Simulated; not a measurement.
# K2Au2F12, PBE: a self-consistent calculation at fixed positions

Program: an electronic-structure code (development build), plane waves with its own PAW datasets. The cell is strained, with displaced atoms. It was generated, and needn't be a real material.

## Input

Lengths are in Å, energies in eV and positions fractional. Keys for the starting density, mixing and convergence are left out.

```yaml
crystal:
  lattice:
    - [7.601724, 4.442317, 4.98591]
    - [-3.806842, 2.230643, 2.493729]
    - [0.005224, -4.462859, 2.503155]
  atoms:
    - { symbol: K, position: [0.252157, 0.504854, 0.480116] }
    - { symbol: K, position: [0.750789, 0.476566, 0.494024] }
    - { symbol: Au, position: [0.000158, 0.988171, 0.975176] }
    - { symbol: Au, position: [0.509083, 0.005571, 0.001678] }
    - { symbol: F, position: [0.145265, 0.295168, 0.939969] }
    - { symbol: F, position: [0.636065, 0.268996, 0.940283] }
    - { symbol: F, position: [0.473294, 0.283156, 0.244021] }
    - { symbol: F, position: [0.9683, 0.310101, 0.282131] }
    - { symbol: F, position: [0.137882, 0.939862, 0.285493] }
    - { symbol: F, position: [0.642832, 0.936546, 0.288392] }
    - { symbol: F, position: [0.018957, 0.73214, 0.735042] }
    - { symbol: F, position: [0.529369, 0.720684, 0.718146] }
    - { symbol: F, position: [0.361084, 0.718744, 0.053732] }
    - { symbol: F, position: [0.86346, 0.719178, 0.050423] }
    - { symbol: F, position: [0.353927, 0.051829, 0.709952] }
    - { symbol: F, position: [0.855999, 0.077433, 0.728049] }
kpoints:
  mp_grid: { grid: [2, 4, 4], shift: [0.5, 0.5, 0.5] }
magnetization:
  spin_polarized: false
scf:
  occupations: { method: fermi_dirac }
  lower_state_search: "off"
hamiltonian:
  pseudopotentials: { kind: paw }
  xc: pbe
basis:
  ecutwfc: 420
```

## Result

- Free energy: -39063.6085 eV per cell, -2441.4755 eV per atom (its zero depends on the PAW datasets)
- Energy extrapolated to zero smearing: -39063.6077 eV per cell
- Valence electrons: 140
- k-points at the start of the run: 16
- Spin: not polarised

Electrons near each atom are the smooth valence density's integral over a sphere (radii in Å: K 1.40, Au 1.40, F 0.96). The spheres may overlap, only waves up to 11 Å⁻¹ are summed, and the values aren't ionic charges.

| Atom | Electrons |
|---|---|
| K 1 | 7.80 |
| K 2 | 7.80 |
| Au 3 | 18.65 |
| Au 4 | 18.59 |
| F 5 | 6.59 |
| F 6 | 6.73 |
| F 7 | 6.71 |
| F 8 | 6.59 |
| F 9 | 6.60 |
| F 10 | 6.63 |
| F 11 | 6.86 |
| F 12 | 6.66 |
| F 13 | 6.62 |
| F 14 | 6.64 |
| F 15 | 6.58 |
| F 16 | 6.65 |

Long-wave Fourier components of the smooth valence density, as the integral over the cell of the density times exp(-iG·r), in electrons:

| h k l | d, Å | Re | Im |
|---|---|---|---|
| 1 0 0 | 9.901 | 0.00 | 1.36 |
| 0 0 1 | 4.996 | 32.2 | 1.63 |
| 0 1 0 | 4.957 | 29.5 | 0.03 |
| 2 0 0 | 4.950 | 30.5 | -0.70 |
| 1 0 -1 | 4.784 | 0.12 | -2.08 |
| 1 -1 0 | 4.730 | -2.69 | -0.68 |
| 1 0 1 | 4.194 | -1.37 | 2.96 |
| 1 1 0 | 4.185 | 0.35 | 2.75 |
| 0 1 -1 | 3.851 | 36.3 | -3.94 |
| 2 0 -1 | 3.843 | 40.2 | -2.98 |
| 2 -1 0 | 3.804 | 36.1 | -5.16 |
| 1 1 -1 | 3.598 | -1.87 | 2.65 |
| 1 -1 1 | 3.580 | 1.02 | 1.10 |
| 1 -1 -1 | 3.306 | 1.00 | -4.30 |

This state isn't known to be the ground state.
